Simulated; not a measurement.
# K2PtCl5, r2SCAN: a self-consistent calculation at fixed positions

Program: an electronic-structure code (development build), plane waves with its own PAW datasets. The cell is a crystal's, with a point defect. It was generated, and needn't be a real material.

## Input

Lengths are in Å, energies in eV and positions fractional. Keys for the starting density, mixing and convergence are left out.

```yaml
crystal:
  lattice:
    - [-0.101091, 4.826162, 4.823247]
    - [4.865106, -0.126535, 4.84869]
    - [4.829003, 4.815503, -0.090432]
  atoms:
    - { symbol: K, position: [0.258776, 0.256367, 0.249927] }
    - { symbol: K, position: [0.752793, 0.737977, 0.746232] }
    - { symbol: Pt, position: [0.001715, 0.003354, 0.981184] }
    - { symbol: Cl, position: [0.7741, 0.239855, 0.225247] }
    - { symbol: Cl, position: [0.230863, 0.781267, 0.235344] }
    - { symbol: Cl, position: [0.23748, 0.7629, 0.758837] }
    - { symbol: Cl, position: [0.240973, 0.237104, 0.762351] }
    - { symbol: Cl, position: [0.750978, 0.765149, 0.233501] }
kpoints:
  mp_grid: { grid: [3, 3, 3], shift: [0.0, 0.0, 0.5] }
magnetization:
  spin_polarized: false
scf:
  occupations: { method: cold, width: 0.013 }
  lower_state_search: "off"
hamiltonian:
  pseudopotentials: { kind: paw }
  xc: r2scan
total_charge: -1
basis:
  ecutwfc: 500
```

## Result

- Free energy: -21046.0492 eV per cell, -2630.7561 eV per atom (its zero depends on the PAW datasets)
- Energy extrapolated to zero smearing: -21046.0492 eV per cell
- Valence electrons: 72
- k-points at the start of the run: 14
- Spin: not polarised

Electrons near each atom are the smooth valence density's integral over a sphere (radii in Å: K 1.40, Pt 1.40, Cl 1.28). The spheres may overlap, only waves up to 11 Å⁻¹ are summed, and the values aren't ionic charges.

| Atom | Electrons |
|---|---|
| K 1 | 7.80 |
| K 2 | 7.80 |
| Pt 3 | 17.22 |
| Cl 4 | 6.29 |
| Cl 5 | 6.36 |
| Cl 6 | 6.33 |
| Cl 7 | 6.31 |
| Cl 8 | 6.27 |

Long-wave Fourier components of the smooth valence density, as its integral over the cell times exp(-iG·r), in electrons:

| h k l | d, Å | Re | Im |
|---|---|---|---|
| 0 1 0 | 5.715 | 17.6 | 5.49 |
| 1 0 0 | 5.676 | 17.5 | -6.08 |
| 0 0 1 | 5.660 | 17.9 | -4.05 |
| 1 1 1 | 5.521 | 17.6 | -4.56 |
| 0 1 1 | 4.896 | 6.67 | 0.07 |
| 1 0 1 | 4.882 | 17.2 | 1.51 |
| 1 1 0 | 4.880 | 6.61 | -1.32 |
| 1 -1 0 | 3.507 | 19.5 | -1.18 |
| 0 1 -1 | 3.493 | 19.2 | -0.88 |
| 1 0 -1 | 3.480 | 11.1 | -1.41 |
| 1 2 1 | 3.433 | 10.8 | 0.04 |
| 2 1 1 | 3.410 | 18.7 | -0.71 |
| 1 1 2 | 3.409 | 18.6 | 2.12 |
| 1 -1 1 | 2.983 | 10.9 | 4.75 |

This state isn't known to be the ground state.
